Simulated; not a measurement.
# Rh4CeGe4, revPBE: a self-consistent calculation at fixed positions

Program: an electronic-structure code (development build), plane waves with its own PAW datasets. The cell is a crystal's, with a point defect. It was generated, and needn't be a real material.

## Input

Lengths are in Å, energies in eV and positions fractional. Keys for the starting density, mixing and convergence are left out.

```yaml
crystal:
  lattice:
    - [4.351841, -0.061504, -0.098461]
    - [-0.061504, 4.250784, 0.046978]
    - [-0.219814, 0.104877, 9.363492]
  atoms:
    - { symbol: Rh, position: [0.999663, 0.491779, 0.636883] }
    - { symbol: Rh, position: [0.501115, 0.984953, 0.361601] }
    - { symbol: Ce, position: [0.009353, 0.482153, 0.247107] }
    - { symbol: Ge, position: [0.002298, 0.006181, 0.493265] }
    - { symbol: Ge, position: [0.518183, 0.496901, 0.494643] }
    - { symbol: Rh, position: [0.99914, 0.978882, 0.011072] }
    - { symbol: Rh, position: [0.496036, 0.505465, 0.012116] }
    - { symbol: Ge, position: [0.008061, 0.507695, 0.892903] }
    - { symbol: Ge, position: [0.498243, 0.98965, 0.111999] }
kpoints:
  mp_grid: { grid: [4, 4, 2], shift: [0.0, 0.5, 0.5] }
magnetization:
  spin_polarized: false
scf:
  occupations: { method: fermi_dirac }
  lower_state_search: "off"
hamiltonian:
  pseudopotentials: { kind: paw }
  xc: revpbe
basis:
  ecutwfc: 420
```

## Result

- Free energy: -49415.2827 eV per cell, -5490.5870 eV per atom (its zero depends on the PAW datasets)
- Energy extrapolated to zero smearing: -49415.1335 eV per cell
- Valence electrons: 136
- k-points at the start of the run: 16
- Spin: not polarised

Electrons near each atom are the smooth valence density's integral over a sphere (radii in Å: Rh 1.40, Ce 1.40, Ge 1.40). The spheres may overlap, only waves up to 11 Å⁻¹ are summed, and the values aren't ionic charges.

| Atom | Electrons |
|---|---|
| Rh 1 | 16.36 |
| Rh 2 | 16.64 |
| Ce 3 | 9.38 |
| Ge 4 | 13.14 |
| Ge 5 | 13.15 |
| Rh 6 | 16.57 |
| Rh 7 | 16.58 |
| Ge 8 | 13.45 |
| Ge 9 | 13.81 |

Long-wave Fourier components of the smooth valence density, as its integral over the cell times exp(-iG·r), in electrons:

| h k l | d, Å | Re | Im |
|---|---|---|---|
| 0 0 1 | 9.354 | 5.37 | -14.5 |
| 0 0 2 | 4.677 | 43.0 | -2.74 |
| 1 0 0 | 4.347 | 7.26 | -0.13 |
| 0 1 0 | 4.249 | -7.18 | 2.65 |
| 1 0 -1 | 4.013 | 0.23 | -29.1 |
| 0 1 1 | 3.900 | 0.66 | -23.4 |
| 1 0 1 | 3.875 | 0.06 | 24.8 |
| 0 1 -1 | 3.838 | -1.24 | 30.0 |
| 1 0 -2 | 3.259 | -4.40 | 3.59 |
| 0 1 2 | 3.179 | 2.80 | 5.10 |
| 0 0 3 | 3.118 | 11.3 | -1.69 |
| 1 0 2 | 3.114 | -3.56 | -1.51 |
| 0 1 -2 | 3.112 | 4.89 | -1.05 |
| 1 -1 0 | 3.082 | -4.82 | 1.19 |

This state isn't known to be the ground state.
